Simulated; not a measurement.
# Fe4C4O12, PBE: a self-consistent calculation at fixed positions

Program: an electronic-structure code (development build), plane waves with its own PAW datasets. The cell matches entry 9016562 of the Crystallography Open Database, at 1.013 times its volume per atom.

## Input

Lengths are in Å, energies in eV and positions fractional. Keys for the starting density, mixing and convergence are left out.

```yaml
crystal:
  lattice:
    - [0.0, 2.53243797, 8.53565335]
    - [-2.19316081, -1.26622903, 8.53565335]
    - [2.19316081, -1.26622903, 8.53565335]
  atoms:
    - { symbol: Fe, position: [0.0, 0.0, 0.0] }
    - { symbol: Fe, position: [0.5, 0.5, 0.5] }
    - { symbol: Fe, position: [0.25, 0.25, 0.25] }
    - { symbol: Fe, position: [0.75, 0.75, 0.75] }
    - { symbol: C, position: [0.125, 0.125, 0.125] }
    - { symbol: C, position: [0.625, 0.625, 0.625] }
    - { symbol: C, position: [0.375, 0.375, 0.375] }
    - { symbol: C, position: [0.875, 0.875, 0.875] }
    - { symbol: O, position: [0.125, 0.8375, 0.4125] }
    - { symbol: O, position: [0.625, 0.3375, 0.9125] }
    - { symbol: O, position: [0.4125, 0.125, 0.8375] }
    - { symbol: O, position: [0.9125, 0.625, 0.3375] }
    - { symbol: O, position: [0.3375, 0.9125, 0.625] }
    - { symbol: O, position: [0.8375, 0.4125, 0.125] }
    - { symbol: O, position: [0.375, 0.6625, 0.0875] }
    - { symbol: O, position: [0.875, 0.1625, 0.5875] }
    - { symbol: O, position: [0.0875, 0.375, 0.6625] }
    - { symbol: O, position: [0.5875, 0.875, 0.1625] }
    - { symbol: O, position: [0.1625, 0.5875, 0.875] }
    - { symbol: O, position: [0.6625, 0.0875, 0.375] }
kpoints:
  mp_grid: { grid: [5, 5, 5], shift: [0.0, 0.0, 0.0] }
magnetization:
  spin_polarized: false
scf:
  occupations: { method: fermi_dirac }
hamiltonian:
  pseudopotentials: { kind: paw }
  xc: pbe
basis:
  ecutwfc: 420
```

## Result

- Free energy: -25723.0199 eV per cell, -1286.1510 eV per atom (its zero depends on the PAW datasets)
- Energy extrapolated to zero smearing: -25723.0123 eV per cell
- Valence electrons: 152
- k-points at the start of the run: 19
- Spin: not polarised

Electrons near each atom are the smooth valence density's integral over a sphere (radii in Å: Fe 1.40, C 1.06, O 0.95). The spheres may overlap, only waves up to 11 Å⁻¹ are summed, and the values aren't ionic charges.

| Atom | Electrons |
|---|---|
| Fe 1 | 17.23 |
| Fe 2 | 17.23 |
| Fe 3 | 17.23 |
| Fe 4 | 17.23 |
| C 5 | 6.33 |
| C 6 | 6.33 |
| C 7 | 6.33 |
| C 8 | 6.33 |
| O 9 | 6.11 |
| O 10 | 6.11 |
| O 11 | 6.11 |
| O 12 | 6.11 |
| O 13 | 6.11 |
| O 14 | 6.11 |
| O 15 | 6.11 |
| O 16 | 6.11 |
| O 17 | 6.11 |
| O 18 | 6.11 |
| O 19 | 6.11 |
| O 20 | 6.11 |

Long-wave Fourier components of the smooth valence density, as its integral over the cell times exp(-iG·r), in electrons:

| h k l | d, Å | Re | Im |
|---|---|---|---|
| 1 1 2 | 3.267 | 29.0 | 0.00 |
| 1 2 1 | 3.267 | 29.0 | 0.00 |
| 2 1 1 | 3.267 | 29.0 | 0.00 |
| 2 3 3 | 2.448 | 54.6 | 0.00 |
| 3 2 3 | 2.448 | 54.6 | 0.00 |
| 3 3 2 | 2.448 | 54.6 | 0.00 |
| 1 0 -1 | 2.193 | 23.7 | 0.00 |
| 1 -1 0 | 2.193 | 23.7 | 0.00 |
| 0 1 -1 | 2.193 | 23.7 | 0.00 |
| 4 4 4 | 2.134 | -8.65 | 0.00 |
| 1 2 3 | 1.951 | 28.2 | 0.00 |
| 1 3 2 | 1.951 | -28.2 | 0.00 |
| 2 1 3 | 1.951 | -28.2 | 0.00 |
| 2 3 1 | 1.951 | 28.2 | 0.00 |

This state isn't known to be the ground state.
